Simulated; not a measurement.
# Mn2Au, r2SCAN: a self-consistent calculation at fixed positions

Program: an electronic-structure code (development build), plane waves with its own PAW datasets. The cell matches entry 2310077 of the Crystallography Open Database, at 0.980 times its volume per atom.

## Input

Lengths are in Å, energies in eV and positions fractional. Keys for the starting density, mixing and convergence are left out.

```yaml
crystal:
  lattice:
    - [0.0, 3.305531, 0.0]
    - [3.305531, 0.0, 0.0]
    - [1.652766, 1.652766, -4.240675]
  atoms:
    - { symbol: Mn, position: [0.333, 0.333, 0.334] }
    - { symbol: Mn, position: [0.667, 0.667, 0.666] }
    - { symbol: Au, position: [0.0, 0.0, 0.0] }
kpoints:
  mp_grid: { grid: [6, 6, 4], shift: [0.5, 0.5, 0.0] }
magnetization:
  spin_polarized: false
scf:
  occupations: { method: fermi_dirac }
  lower_state_search: "off"
hamiltonian:
  pseudopotentials: { kind: paw }
  xc: r2scan
basis:
  ecutwfc: 500
```

## Result

- Free energy: -20968.1345 eV per cell, -6989.3782 eV per atom (its zero depends on the PAW datasets)
- Energy extrapolated to zero smearing: -20968.0451 eV per cell
- Valence electrons: 49
- k-points at the start of the run: 45
- Spin: not polarised

Electrons near each atom are the smooth valence density's integral over a sphere (radii in Å: Mn 1.40, Au 1.40). The spheres may overlap, only waves up to 11 Å⁻¹ are summed, and the values aren't ionic charges.

| Atom | Electrons |
|---|---|
| Mn 1 | 14.31 |
| Mn 2 | 14.31 |
| Au 3 | 17.99 |

Long-wave Fourier components of the smooth valence density, as its integral over the cell times exp(-iG·r), in electrons:

| h k l | d, Å | Re | Im |
|---|---|---|---|
| 0 0 1 | 4.241 | 2.36 | 0.00 |
| 0 1 0 | 3.080 | 1.49 | 0.00 |
| 0 1 1 | 3.080 | 1.49 | 0.00 |
| 1 0 0 | 3.080 | 1.49 | 0.00 |
| 1 0 1 | 3.080 | 1.49 | 0.00 |
| 1 -1 0 | 2.337 | 26.1 | 0.00 |
| 1 1 1 | 2.337 | 26.1 | 0.00 |
| 0 1 2 | 2.148 | 23.8 | 0.00 |
| 0 1 -1 | 2.148 | 23.8 | 0.00 |
| 1 0 2 | 2.148 | 23.8 | 0.00 |
| 1 0 -1 | 2.148 | 23.8 | 0.00 |
| 0 0 2 | 2.120 | 0.12 | 0.00 |
| 1 1 0 | 2.047 | -0.36 | 0.00 |
| 1 1 2 | 2.047 | -0.36 | 0.00 |

This state isn't known to be the ground state.
